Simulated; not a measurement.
# O5Na2H2LaCo, a composed functional: a self-consistent calculation at fixed positions

Program: an electronic-structure code (development build), plane waves with its own PAW datasets. The cell is a stack of two films. It was generated, and needn't be a real material.

## Input

Lengths are in Å, energies in eV and positions fractional. Keys for the starting density, mixing and convergence are left out.

```yaml
crystal:
  lattice:
    - [3.640607, -0.031653, -0.089286]
    - [-0.031627, 3.67522, -0.017617]
    - [-0.251281, -0.049622, 10.09128]
  atoms:
    - { symbol: O, position: [0.003832, 0.216747, 0.126132] }
    - { symbol: O, position: [0.343966, 0.733476, 0.384592] }
    - { symbol: Na, position: [0.763255, 0.218486, 0.419798] }
    - { symbol: Na, position: [0.558372, 0.734136, 0.086509] }
    - { symbol: H, position: [0.806296, 0.215646, 0.194214] }
    - { symbol: H, position: [0.546543, 0.728721, 0.299489] }
    - { symbol: La, position: [0.339057, 0.378155, 0.640422] }
    - { symbol: Co, position: [0.869354, 0.868516, 0.845363] }
    - { symbol: O, position: [0.874304, 0.82597, 0.63471] }
    - { symbol: O, position: [0.380742, 0.847548, 0.848844] }
    - { symbol: O, position: [0.883467, 0.347381, 0.839646] }
kpoints:
  mp_grid: { grid: [5, 5, 2], shift: [0.5, 0.5, 0.0] }
magnetization:
  spin_polarized: false
scf:
  occupations: { method: fermi_dirac }
  lower_state_search: "off"
hamiltonian:
  pseudopotentials: { kind: paw }
  xc: { exchange: { rpw86: 0.45, rpbe: 0.55 }, correlation: lyp }
basis:
  ecutwfc: 420
```

## Result

- Free energy: -17295.3000 eV per cell, -1572.3000 eV per atom (its zero depends on the PAW datasets)
- Energy extrapolated to zero smearing: -17295.1904 eV per cell
- Valence electrons: 78
- k-points at the start of the run: 26
- Spin: not polarised

Electrons near each atom are the smooth valence density's integral over a sphere (radii in Å: O 0.95, Na 1.40, H 0.66, La 1.40, Co 1.39). The spheres may overlap, only waves up to 11 Å⁻¹ are summed, and the values aren't ionic charges.

| Atom | Electrons |
|---|---|
| O 1 | 5.69 |
| O 2 | 5.61 |
| Na 3 | 8.37 |
| Na 4 | 8.30 |
| H 5 | 0.97 |
| H 6 | 0.73 |
| La 7 | 8.21 |
| Co 8 | 17.89 |
| O 9 | 5.67 |
| O 10 | 5.70 |
| O 11 | 5.69 |

Long-wave Fourier components of the smooth valence density, as its integral over the cell times exp(-iG·r), in electrons:

| h k l | d, Å | Re | Im |
|---|---|---|---|
| 0 0 1 | 10.082 | 5.40 | 16.8 |
| 0 0 2 | 5.041 | -4.47 | 11.0 |
| 0 1 0 | 3.675 | 8.91 | 10.9 |
| 1 0 0 | 3.637 | 5.86 | 15.0 |
| 1 0 -1 | 3.476 | 8.99 | -5.04 |
| 0 1 -1 | 3.464 | 13.7 | 3.96 |
| 0 1 1 | 3.441 | -3.11 | 14.9 |
| 1 0 1 | 3.368 | -1.03 | 14.4 |
| 0 0 3 | 3.361 | -15.5 | -10.7 |
| 1 0 -2 | 3.021 | 1.76 | -4.61 |
| 0 1 -2 | 2.984 | 3.33 | -11.4 |
| 0 1 2 | 2.955 | -7.61 | 6.18 |
| 1 0 2 | 2.882 | -13.9 | 5.49 |
| 1 -1 0 | 2.608 | 5.04 | 15.8 |

This state isn't known to be the ground state.
